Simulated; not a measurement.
# Pt3S4Rb2, r2SCAN: a self-consistent calculation at fixed positions

Program: an electronic-structure code (development build), plane waves with its own PAW datasets. The cell is a known structure type with other elements put in, at an estimated volume. It was generated, and needn't be a real material.

## Input

Lengths are in Å, energies in eV and positions fractional. Keys for the starting density, mixing and convergence are left out.

```yaml
crystal:
  lattice:
    - [-5.312668, 0.0, 3.125962]
    - [5.312668, 0.0, 3.125962]
    - [0.0, 6.653065, 3.125962]
  atoms:
    - { symbol: Pt, position: [0.0, 0.0, 0.0] }
    - { symbol: S, position: [0.719, 0.049, 0.232] }
    - { symbol: S, position: [0.281, 0.951, 0.768] }
    - { symbol: S, position: [0.951, 0.281, 0.768] }
    - { symbol: S, position: [0.049, 0.719, 0.232] }
    - { symbol: Pt, position: [0.0, 0.5, 0.0] }
    - { symbol: Pt, position: [0.5, 0.0, 0.0] }
    - { symbol: Rb, position: [0.658, 0.658, 0.684] }
    - { symbol: Rb, position: [0.342, 0.342, 0.316] }
kpoints:
  mp_grid: { grid: [4, 4, 3], shift: [0.0, 0.0, 0.5] }
magnetization:
  spin_polarized: false
scf:
  occupations: { method: fermi_dirac }
  lower_state_search: "off"
hamiltonian:
  pseudopotentials: { kind: paw }
  xc: r2scan
basis:
  ecutwfc: 500
```

## Result

- Free energy: -47797.1794 eV per cell, -5310.7977 eV per atom (its zero depends on the PAW datasets)
- Energy extrapolated to zero smearing: -47797.1791 eV per cell
- Valence electrons: 96
- k-points at the start of the run: 17
- Spin: not polarised

Electrons near each atom are the smooth valence density's integral over a sphere (radii in Å: Pt 1.40, S 1.32, Rb 1.40). The spheres may overlap, only waves up to 11 Å⁻¹ are summed, and the values aren't ionic charges.

| Atom | Electrons |
|---|---|
| Pt 1 | 17.29 |
| S 2 | 5.53 |
| S 3 | 5.53 |
| S 4 | 5.53 |
| S 5 | 5.53 |
| Pt 6 | 17.17 |
| Pt 7 | 17.17 |
| Rb 8 | 7.45 |
| Rb 9 | 7.45 |

Long-wave Fourier components of the smooth valence density, as its integral over the cell times exp(-iG·r), in electrons:

| h k l | d, Å | Re | Im |
|---|---|---|---|
| 0 0 1 | 6.653 | 44.7 | 0.00 |
| 1 -1 0 | 5.313 | -10.8 | 0.00 |
| 0 1 0 | 4.994 | 14.5 | 0.00 |
| 0 1 1 | 4.994 | 14.5 | 0.00 |
| 1 0 0 | 4.994 | 14.5 | 0.00 |
| 1 0 1 | 4.994 | 14.5 | 0.00 |
| 1 -1 1 | 4.152 | -18.9 | 0.00 |
| 1 -1 -1 | 4.152 | -18.9 | 0.00 |
| 0 1 2 | 3.425 | 17.8 | 0.00 |
| 0 1 -1 | 3.425 | 17.8 | 0.00 |
| 1 0 2 | 3.425 | 17.8 | 0.00 |
| 1 0 -1 | 3.425 | 17.8 | 0.00 |
| 0 0 2 | 3.326 | 17.4 | 0.00 |
| 1 1 1 | 3.126 | 8.47 | 0.00 |

This state isn't known to be the ground state.
